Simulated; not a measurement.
# Cl4DyCs2, a composed functional +U: a self-consistent calculation at fixed positions

Program: an electronic-structure code (development build), plane waves with its own PAW datasets. The cell is a known structure type with other elements put in, then strained and with its atoms displaced. It was generated, and needn't be a real material.

## Input

Lengths are in Å, energies in eV and positions fractional. Keys for the starting density, mixing and convergence are left out.

```yaml
crystal:
  lattice:
    - [0.064767, 5.39341, 0.055004]
    - [5.431016, 0.064767, 0.020728]
    - [2.715009, 2.641831, -8.374376]
  atoms:
    - { symbol: Cl, position: [0.175808, 0.121569, 0.688557] }
    - { symbol: Cl, position: [0.769353, 0.833776, 0.339886] }
    - { symbol: Dy, position: [0.028228, 0.973383, 0.981664], spin: 5.0 }
    - { symbol: Cs, position: [0.380967, 0.39141, 0.276821] }
    - { symbol: Cs, position: [0.597292, 0.684863, 0.717407] }
    - { symbol: Cl, position: [0.040756, 0.537414, 0.960428] }
    - { symbol: Cl, position: [0.50058, 0.986511, 0.985475] }
kpoints:
  mp_grid: { grid: [4, 4, 2], shift: [0.0, 0.5, 0.5] }
magnetization:
  spin_polarized: true
scf:
  occupations: { method: fermi_dirac }
hamiltonian:
  pseudopotentials: { kind: paw }
  xc: { exchange: { pbe: 0.64, rpw86: 0.36 }, correlation: lyp }
  hubbard:
    sites: [{ species: Dy, l: f, u_eff: 4.86 }]
    projectors: all-electron-ortho-atomic
basis:
  ecutwfc: 420
```

## Result

- Free energy: -26351.3853 eV per cell, -3764.4836 eV per atom (its zero depends on the PAW datasets)
- Energy extrapolated to zero smearing: -26351.3843 eV per cell
- Valence electrons: 66
- k-points at the start of the run: 16
- Spin: collinear
- Total spin moment of the cell: about 4.0 μB

Electrons near each atom are the smooth valence density's integral over a sphere (radii in Å: Cl 1.28, Dy 1.40, Cs 1.40). The spheres may overlap, only waves up to 11 Å⁻¹ are summed, and the values aren't ionic charges. The spin moments are the program's own, from other spheres that don't overlap.

| Atom | Electrons | Spin moment, μB |
|---|---|---|
| Cl 1 | 6.30 | 0.00 |
| Cl 2 | 6.20 | 0.00 |
| Dy 3 | 18.15 | 3.94 |
| Cs 4 | 6.66 | 0.00 |
| Cs 5 | 6.70 | 0.00 |
| Cl 6 | 6.34 | -0.01 |
| Cl 7 | 6.31 | -0.01 |

Eigenvalues of the Hubbard occupation matrices (spin up; spin down):

- Dy 3 4f: 0.99 0.99 1.00 1.00 1.00 1.00 1.00; 0.00 0.00 0.00 0.01 0.98 0.99 0.99

Long-wave Fourier components of the smooth valence density, as its integral over the cell times exp(-iG·r), in electrons:

| h k l | d, Å | Re | Im |
|---|---|---|---|
| 0 0 1 | 8.411 | 22.3 | 4.82 |
| 0 1 0 | 5.178 | 16.6 | 7.34 |
| 1 0 0 | 5.165 | 10.2 | -4.37 |
| 0 1 1 | 5.156 | 12.8 | 7.48 |
| 1 0 1 | 5.104 | 19.1 | -1.42 |
| 0 0 2 | 4.205 | 9.35 | 7.57 |
| 1 0 -1 | 3.927 | 11.5 | -8.30 |
| 0 1 -1 | 3.915 | 14.1 | -1.22 |
| 0 1 2 | 3.886 | 11.7 | 4.63 |
| 1 1 1 | 3.872 | 23.5 | 2.64 |
| 1 0 2 | 3.847 | 14.2 | 1.98 |
| 1 -1 0 | 3.781 | 21.3 | -1.64 |
| 1 1 0 | 3.544 | 0.96 | 0.04 |
| 1 1 2 | 3.491 | -0.14 | 1.94 |

This state isn't known to be the ground state. An open f shell has many self-consistent states, and a run often ends in a higher one.
